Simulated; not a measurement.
# Cu, RPBE: a self-consistent calculation at fixed positions

Program: an electronic-structure code (development build), plane waves with its own PAW datasets. The system is an isolated atom, molecule or cluster in a periodic box.

## Input

Lengths are in Å, energies in eV and positions fractional. Keys for the starting density, mixing and convergence are left out.

```yaml
crystal:
  lattice:
    - [10.328963, 0.0, 0.0]
    - [0.0, 10.328963, 0.0]
    - [0.0, 0.0, 10.328963]
  atoms:
    - { symbol: Cu, position: [0.5, 0.5, 0.5], spin: 1.0 }
kpoints:
  mp_grid: { grid: [1, 1, 1], shift: [0.0, 0.0, 0.0] }
magnetization:
  spin_polarized: true
scf:
  occupations: { method: fermi_dirac, width: 0.0844 }
hamiltonian:
  pseudopotentials: { kind: paw }
  xc: rpbe
basis:
  ecutwfc: 420
```

## Result

- Free energy: -6627.3362 eV per cell, -6627.3362 eV per atom (its zero depends on the PAW datasets)
- Energy extrapolated to zero smearing: -6627.3277 eV per cell
- Valence electrons: 19
- k-points at the start of the run: 1
- Spin: collinear
- Total spin moment of the cell: about 1.0 μB

Electrons near each atom are the smooth valence density's integral over a sphere (radii in Å: Cu 1.40). The spheres may overlap, only waves up to 11 Å⁻¹ are summed, and the values aren't ionic charges. The spin moments are the program's own, from other spheres that don't overlap.

| Atom | Electrons | Spin moment, μB |
|---|---|---|
| Cu 1 | 17.91 | 0.99 |

Long-wave Fourier components of the smooth valence density, as its integral over the cell times exp(-iG·r), in electrons:

| h k l | d, Å | Re | Im |
|---|---|---|---|
| 0 0 1 | 10.329 | -18.5 | 0.00 |
| 0 1 0 | 10.329 | -18.5 | 0.00 |
| 1 0 0 | 10.329 | -18.5 | 0.00 |
| 0 1 1 | 7.304 | 18.0 | 0.00 |
| 0 1 -1 | 7.304 | 18.0 | 0.00 |
| 1 0 1 | 7.304 | 18.0 | 0.00 |
| 1 0 -1 | 7.304 | 18.0 | 0.00 |
| 1 1 0 | 7.304 | 18.0 | 0.00 |
| 1 -1 0 | 7.304 | 18.0 | 0.00 |
| 1 1 1 | 5.963 | -17.6 | 0.00 |
| 1 1 -1 | 5.963 | -17.6 | 0.00 |
| 1 -1 1 | 5.963 | -17.6 | 0.00 |
| 1 -1 -1 | 5.963 | -17.6 | 0.00 |
| 0 0 2 | 5.165 | 17.1 | 0.00 |

This state isn't known to be the ground state.
